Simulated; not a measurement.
# CaCuO2, B3LYP5: a self-consistent calculation at fixed positions

Program: an electronic-structure code (development build), plane waves with its own PAW datasets. The cell is strained, with displaced atoms. It was generated, and needn't be a real material.

## Input

Lengths are in Å, energies in eV and positions fractional. Keys for the starting density, mixing and convergence are left out.

```yaml
crystal:
  lattice:
    - [3.930575, 0.135607, -0.011424]
    - [0.135607, 3.820813, 0.091118]
    - [-0.009413, 0.075078, 3.09766]
  atoms:
    - { symbol: Ca, position: [0.503759, 0.500017, 0.512299] }
    - { symbol: Cu, position: [0.007653, 0.974231, 0.032139], spin: 1.0 }
    - { symbol: O, position: [0.997534, 0.485399, 0.007454] }
    - { symbol: O, position: [0.503314, 0.995099, 0.998757] }
kpoints:
  mp_grid: { grid: [3, 3, 4], shift: [0, 0, 0] }
magnetization:
  spin_polarized: true
scf:
  occupations: { method: fermi_dirac }
hamiltonian:
  pseudopotentials: { kind: paw }
  xc: b3lyp5
basis:
  ecutwfc: 420
```

## Result

The hybrid ran on the mesh above. Its free energy and density were then corrected to a 5×5×6 mesh, by adding the change that a BLYP run showed between the two meshes.

- Free energy: -9589.1956 eV per cell, -2397.2989 eV per atom (its zero depends on the PAW datasets)
- Valence electrons: 41
- k-points at the start of the run: 19
- Spin: collinear
- Total spin moment of the cell: about 0.1 μB

Electrons near each atom are the smooth valence density's integral over a sphere (radii in Å: Ca 1.40, Cu 1.40, O 0.95). The spheres may overlap, only waves up to 11 Å⁻¹ are summed, and the values aren't ionic charges. The spin moments are the program's own, from other spheres that don't overlap.

| Atom | Electrons | Spin moment, μB |
|---|---|---|
| Ca 1 | 8.59 | 0.00 |
| Cu 2 | 19.21 | 0.10 |
| O 3 | 5.73 | 0.01 |
| O 4 | 5.71 | 0.01 |

Long-wave Fourier components of the smooth valence density, as its integral over the cell times exp(-iG·r), in electrons:

| h k l | d, Å | Re | Im |
|---|---|---|---|
| 1 0 0 | 3.923 | 9.09 | -0.42 |
| 0 1 0 | 3.811 | 8.89 | 2.24 |
| 0 0 1 | 3.095 | 17.9 | -2.68 |
| 1 1 0 | 2.835 | 10.6 | 0.96 |
| 1 -1 0 | 2.642 | 10.1 | -2.44 |
| 0 1 1 | 2.461 | 17.8 | -0.91 |
| 1 0 -1 | 2.440 | 17.5 | 2.60 |
| 1 0 1 | 2.420 | 17.1 | -3.75 |
| 0 1 -1 | 2.347 | 16.3 | 4.46 |
| 1 1 1 | 2.122 | 1.46 | -0.92 |
| 1 1 -1 | 2.060 | 1.11 | 2.95 |
| 1 -1 -1 | 2.050 | 1.66 | -0.02 |
| 1 -1 1 | 1.972 | 0.97 | -3.69 |
| 2 0 0 | 1.962 | 20.7 | -1.29 |

This state isn't known to be the ground state.
